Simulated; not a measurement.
# Y2Se6Ag2BaS, PBE: a self-consistent calculation at fixed positions

Program: an electronic-structure code (development build), plane waves with its own PAW datasets. The cell is a crystal's, with a point defect. It was generated, and needn't be a real material.

## Input

Lengths are in Å, energies in eV and positions fractional. Keys for the starting density, mixing and convergence are left out.

```yaml
crystal:
  lattice:
    - [4.118437, 0.028446, -0.011539]
    - [2.012143, -6.536477, 0.067868]
    - [0.028951, 0.111647, -10.072948]
  atoms:
    - { symbol: "Y", position: [0.00235, 0.018576, 0.016299] }
    - { symbol: "Y", position: [0.991705, 0.99868, 0.508073] }
    - { symbol: Se, position: [0.627495, 0.733834, 0.954787] }
    - { symbol: Se, position: [0.344126, 0.256609, 0.452426] }
    - { symbol: Se, position: [0.350346, 0.285123, 0.03494] }
    - { symbol: Se, position: [0.638662, 0.720475, 0.566464] }
    - { symbol: Ag, position: [0.515898, 0.943009, 0.75416] }
    - { symbol: Ag, position: [0.463612, 0.06011, 0.249965] }
    - { symbol: Se, position: [0.049054, 0.834262, 0.236524] }
    - { symbol: Se, position: [0.938988, 0.175615, 0.74699] }
    - { symbol: Ba, position: [0.254225, 0.509245, 0.741592] }
    - { symbol: S, position: [0.719521, 0.515262, 0.248508] }
kpoints:
  mp_grid: { grid: [5, 3, 2], shift: [0.0, 0.5, 0.0] }
magnetization:
  spin_polarized: false
scf:
  occupations: { method: fermi_dirac }
  lower_state_search: "off"
hamiltonian:
  pseudopotentials: { kind: paw }
  xc: pbe
basis:
  ecutwfc: 420
```

## Result

- Free energy: -62553.2885 eV per cell, -5212.7740 eV per atom (its zero depends on the PAW datasets)
- Energy extrapolated to zero smearing: -62553.1516 eV per cell
- Valence electrons: 172
- k-points at the start of the run: 16
- Spin: not polarised

Electrons near each atom are the smooth valence density's integral over a sphere (radii in Å: Y 1.40, Se 1.40, Ag 1.40, Ba 1.40, S 1.32). The spheres may overlap, only waves up to 11 Å⁻¹ are summed, and the values aren't ionic charges.

| Atom | Electrons |
|---|---|
| Y 1 | 9.09 |
| Y 2 | 9.02 |
| Se 3 | 15.11 |
| Se 4 | 15.17 |
| Se 5 | 15.07 |
| Se 6 | 15.25 |
| Ag 7 | 18.43 |
| Ag 8 | 18.31 |
| Se 9 | 15.13 |
| Se 10 | 15.31 |
| Ba 11 | 7.48 |
| S 12 | 4.83 |

Long-wave Fourier components of the smooth valence density, as its integral over the cell times exp(-iG·r), in electrons:

| h k l | d, Å | Re | Im |
|---|---|---|---|
| 0 0 1 | 10.071 | 2.06 | 5.51 |
| 0 1 0 | 6.549 | 43.4 | -0.78 |
| 0 1 -1 | 5.547 | 3.72 | 5.10 |
| 0 1 1 | 5.435 | -4.31 | -2.62 |
| 0 0 2 | 5.035 | -9.83 | -6.14 |
| 0 1 -2 | 4.035 | -28.2 | -3.06 |
| 0 1 2 | 3.950 | -17.5 | -3.37 |
| 1 0 0 | 3.944 | -24.1 | -4.10 |
| 1 1 0 | 3.913 | -30.3 | -3.14 |
| 1 0 1 | 3.688 | -17.4 | -2.95 |
| 1 0 -1 | 3.658 | 15.3 | 1.77 |
| 1 1 -1 | 3.649 | -23.1 | 1.46 |
| 1 1 1 | 3.645 | 25.6 | 0.51 |
| 0 0 3 | 3.357 | 3.09 | 1.22 |

This state isn't known to be the ground state.
